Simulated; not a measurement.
# S4Zn2, PBE: a self-consistent calculation at fixed positions

Program: an electronic-structure code (development build), plane waves with its own PAW datasets. The cell is a known structure type with other elements put in, then strained and with its atoms displaced. It was generated, and needn't be a real material.

## Input

Lengths are in Å, energies in eV and positions fractional. Keys for the starting density, mixing and convergence are left out.

```yaml
crystal:
  lattice:
    - [3.862064, 0.02649, -0.068923]
    - [0.02649, 3.525917, 0.107868]
    - [-0.140619, 0.220077, 7.492745]
  atoms:
    - { symbol: S, position: [0.042682, 0.951902, 0.987227] }
    - { symbol: S, position: [0.400027, 0.393915, 0.044611] }
    - { symbol: S, position: [0.443038, 0.999656, 0.665712] }
    - { symbol: S, position: [0.076122, 0.516114, 0.393384] }
    - { symbol: Zn, position: [0.434346, 0.983787, 0.215294] }
    - { symbol: Zn, position: [0.922695, 0.589738, 0.778857] }
kpoints:
  mp_grid: { grid: [5, 5, 3], shift: [0.0, 0.0, 0.5] }
magnetization:
  spin_polarized: false
scf:
  occupations: { method: fermi_dirac }
  lower_state_search: "off"
hamiltonian:
  pseudopotentials: { kind: paw }
  xc: pbe
basis:
  ecutwfc: 420
```

## Result

- Free energy: -10241.0617 eV per cell, -1706.8436 eV per atom (its zero depends on the PAW datasets)
- Energy extrapolated to zero smearing: -10240.9832 eV per cell
- Valence electrons: 48
- k-points at the start of the run: 38
- Spin: not polarised

Electrons near each atom are the smooth valence density's integral over a sphere (radii in Å: S 1.32, Zn 1.40). The spheres may overlap, only waves up to 11 Å⁻¹ are summed, and the values aren't ionic charges.

| Atom | Electrons |
|---|---|
| S 1 | 5.65 |
| S 2 | 5.87 |
| S 3 | 5.11 |
| S 4 | 5.04 |
| Zn 5 | 11.95 |
| Zn 6 | 11.37 |

Long-wave Fourier components of the smooth valence density, as the integral over the cell of the density times exp(-iG·r), in electrons:

| h k l | d, Å | Re | Im |
|---|---|---|---|
| 0 0 1 | 7.479 | 7.79 | 0.33 |
| 1 0 0 | 3.860 | 0.04 | -5.33 |
| 0 0 2 | 3.739 | -11.7 | -1.58 |
| 0 1 0 | 3.521 | 1.93 | 5.06 |
| 1 0 -1 | 3.483 | 7.61 | -13.4 |
| 1 0 1 | 3.379 | -8.45 | 11.4 |
| 0 1 1 | 3.262 | -2.21 | -10.6 |
| 0 1 -1 | 3.114 | 5.94 | 10.4 |
| 1 0 -2 | 2.737 | 4.96 | -12.5 |
| 0 1 2 | 2.644 | -3.90 | -13.3 |
| 1 0 2 | 2.637 | -1.03 | 8.18 |
| 1 1 0 | 2.622 | -15.3 | -0.72 |
| 1 -1 0 | 2.581 | -11.0 | -10.2 |
| 1 -1 -1 | 2.493 | -2.16 | -5.49 |

This state isn't known to be the ground state.
